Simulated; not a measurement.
# Li8Cr4Cl4, a composed functional: a self-consistent calculation at fixed positions

Program: an electronic-structure code (development build), plane waves with its own PAW datasets. The cell is a known structure type with other elements put in, at an estimated volume. It was generated, and needn't be a real material.

## Input

Lengths are in Å, energies in eV and positions fractional. Keys for the starting density, mixing and convergence are left out.

```yaml
crystal:
  lattice:
    - [6.181332, 0.0, 0.0]
    - [0.0, 7.196824, 0.0]
    - [0.0, -9.0e-06, 6.632276]
  atoms:
    - { symbol: Li, position: [0.37857, 0.35009, 0.04479] }
    - { symbol: Li, position: [0.18766, 0.10327, 0.60473] }
    - { symbol: Li, position: [0.12143, 0.64992, 0.5448] }
    - { symbol: Li, position: [0.31234, 0.89673, 0.10473] }
    - { symbol: Li, position: [0.87857, 0.14992, 0.95521] }
    - { symbol: Li, position: [0.68766, 0.39673, 0.39527] }
    - { symbol: Li, position: [0.62143, 0.85008, 0.45521] }
    - { symbol: Li, position: [0.81234, 0.60327, 0.89527] }
    - { symbol: Cr, position: [0.21346, 0.62605, 0.90368] }
    - { symbol: Cr, position: [0.28654, 0.37395, 0.40368] }
    - { symbol: Cr, position: [0.71346, 0.87395, 0.09632] }
    - { symbol: Cr, position: [0.78654, 0.12605, 0.59632] }
    - { symbol: Cl, position: [0.21708, 0.12225, 0.92598] }
    - { symbol: Cl, position: [0.28292, 0.87775, 0.42598] }
    - { symbol: Cl, position: [0.71708, 0.37775, 0.07402] }
    - { symbol: Cl, position: [0.78292, 0.62225, 0.57403] }
kpoints:
  mp_grid: { grid: [3, 3, 3], shift: [0.5, 0.5, 0.5] }
magnetization:
  spin_polarized: false
scf:
  occupations: { method: fermi_dirac, width: 0.1151 }
  lower_state_search: "off"
hamiltonian:
  pseudopotentials: { kind: paw }
  xc: { exchange: { slater: 0.21, b88: 0.79 }, correlation: pbe }
basis:
  ecutwfc: 420
```

## Result

- Free energy: -19363.6983 eV per cell, -1210.2311 eV per atom (its zero depends on the PAW datasets)
- Energy extrapolated to zero smearing: -19362.7762 eV per cell
- Valence electrons: 108
- k-points at the start of the run: 8
- Spin: not polarised

Electrons near each atom are the smooth valence density's integral over a sphere (radii in Å: Li 1.40, Cr 1.40, Cl 1.28). The spheres may overlap, only waves up to 11 Å⁻¹ are summed, and the values aren't ionic charges.

| Atom | Electrons |
|---|---|
| Li 1 | 3.51 |
| Li 2 | 3.40 |
| Li 3 | 3.51 |
| Li 4 | 3.40 |
| Li 5 | 3.51 |
| Li 6 | 3.40 |
| Li 7 | 3.51 |
| Li 8 | 3.40 |
| Cr 9 | 12.87 |
| Cr 10 | 12.87 |
| Cr 11 | 12.87 |
| Cr 12 | 12.87 |
| Cl 13 | 6.35 |
| Cl 14 | 6.35 |
| Cl 15 | 6.35 |
| Cl 16 | 6.35 |

Long-wave Fourier components of the smooth valence density, as its integral over the cell times exp(-iG·r), in electrons:

| h k l | d, Å | Re | Im |
|---|---|---|---|
| 0 1 1 | 4.877 | 0.00 | 11.5 |
| 0 1 -1 | 4.877 | 0.00 | 11.5 |
| 1 1 0 | 4.689 | 0.00 | 14.0 |
| 1 -1 0 | 4.689 | 0.00 | 14.0 |
| 1 0 1 | 4.522 | 0.00 | 11.8 |
| 1 0 -1 | 4.522 | 0.00 | -11.8 |
| 1 1 1 | 3.829 | -1.78 | 9.61 |
| 1 1 -1 | 3.829 | -1.78 | -9.61 |
| 1 -1 1 | 3.829 | -1.78 | -9.61 |
| 1 -1 -1 | 3.829 | -1.78 | 9.61 |
| 0 2 0 | 3.598 | -0.28 | 0.00 |
| 0 0 2 | 3.316 | 32.5 | 0.00 |
| 0 2 1 | 3.163 | 35.2 | 0.00 |
| 0 2 -1 | 3.163 | -35.2 | 0.00 |

This state isn't known to be the ground state.
